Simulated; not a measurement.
# Pd2F4, r2SCAN: a self-consistent calculation at fixed positions

Program: an electronic-structure code (development build), plane waves with its own PAW datasets. The cell is a slab in vacuum. It was generated, and needn't be a real material.

## Input

Lengths are in Å, energies in eV and positions fractional. Keys for the starting density, mixing and convergence are left out.

```yaml
crystal:
  lattice:
    - [4.728302, 0.0, 0.0]
    - [0.086564, 5.815539, 0.0]
    - [0.0, 0.0, 18.70643593]
  atoms:
    - { symbol: Pd, position: [0.032747, 0.155026, 0.49947712] }
    - { symbol: Pd, position: [0.505598, 0.651654, 0.48884492] }
    - { symbol: F, position: [0.263862, 0.948257, 0.54561093] }
    - { symbol: F, position: [0.803831, 0.855331, 0.45438907] }
    - { symbol: F, position: [0.666581, 0.338039, 0.45579602] }
    - { symbol: F, position: [0.191164, 0.455773, 0.54299425] }
kpoints:
  mp_grid: { grid: [4, 3, 1], shift: [0.0, 0.0, 0.0] }
magnetization:
  spin_polarized: false
scf:
  occupations: { method: fermi_dirac }
  lower_state_search: "off"
hamiltonian:
  pseudopotentials: { kind: paw }
  xc: r2scan
efield:
  axis: 3
  dipole_correction: true
  amplitude: -0.299
basis:
  ecutwfc: 500
```

## Result

- Free energy: -17205.3301 eV per cell, -2867.5550 eV per atom (its zero depends on the PAW datasets)
- Energy extrapolated to zero smearing: -17205.3218 eV per cell
- Valence electrons: 64
- k-points at the start of the run: 7
- Spin: not polarised

Electrons near each atom are the smooth valence density's integral over a sphere (radii in Å: Pd 1.40, F 0.96). The spheres may overlap, only waves up to 11 Å⁻¹ are summed, and the values aren't ionic charges.

| Atom | Electrons |
|---|---|
| Pd 1 | 17.22 |
| Pd 2 | 17.00 |
| F 3 | 6.72 |
| F 4 | 6.68 |
| F 5 | 6.65 |
| F 6 | 6.65 |

Long-wave Fourier components of the smooth valence density, as the integral over the cell of the density times exp(-iG·r), in electrons:

| h k l | d, Å | Re | Im |
|---|---|---|---|
| 0 0 1 | 18.706 | -62.2 | -1.31 |
| 0 0 2 | 9.353 | 57.0 | 2.51 |
| 0 0 3 | 6.236 | -49.1 | -3.52 |
| 0 1 0 | 5.816 | 0.19 | -0.31 |
| 0 1 1 | 5.553 | 0.50 | 0.81 |
| 0 1 -1 | 5.553 | -0.81 | -0.11 |
| 0 1 2 | 4.939 | -1.21 | -1.37 |
| 0 1 -2 | 4.939 | 1.33 | 0.41 |
| 1 0 0 | 4.728 | 0.36 | -3.21 |
| 0 0 4 | 4.677 | 39.6 | 4.28 |
| 1 0 1 | 4.584 | 6.25 | 4.87 |
| 1 0 -1 | 4.584 | -6.99 | 1.45 |
| 0 1 3 | 4.253 | 1.89 | 1.91 |
| 0 1 -3 | 4.253 | -1.75 | -0.59 |

This state isn't known to be the ground state.
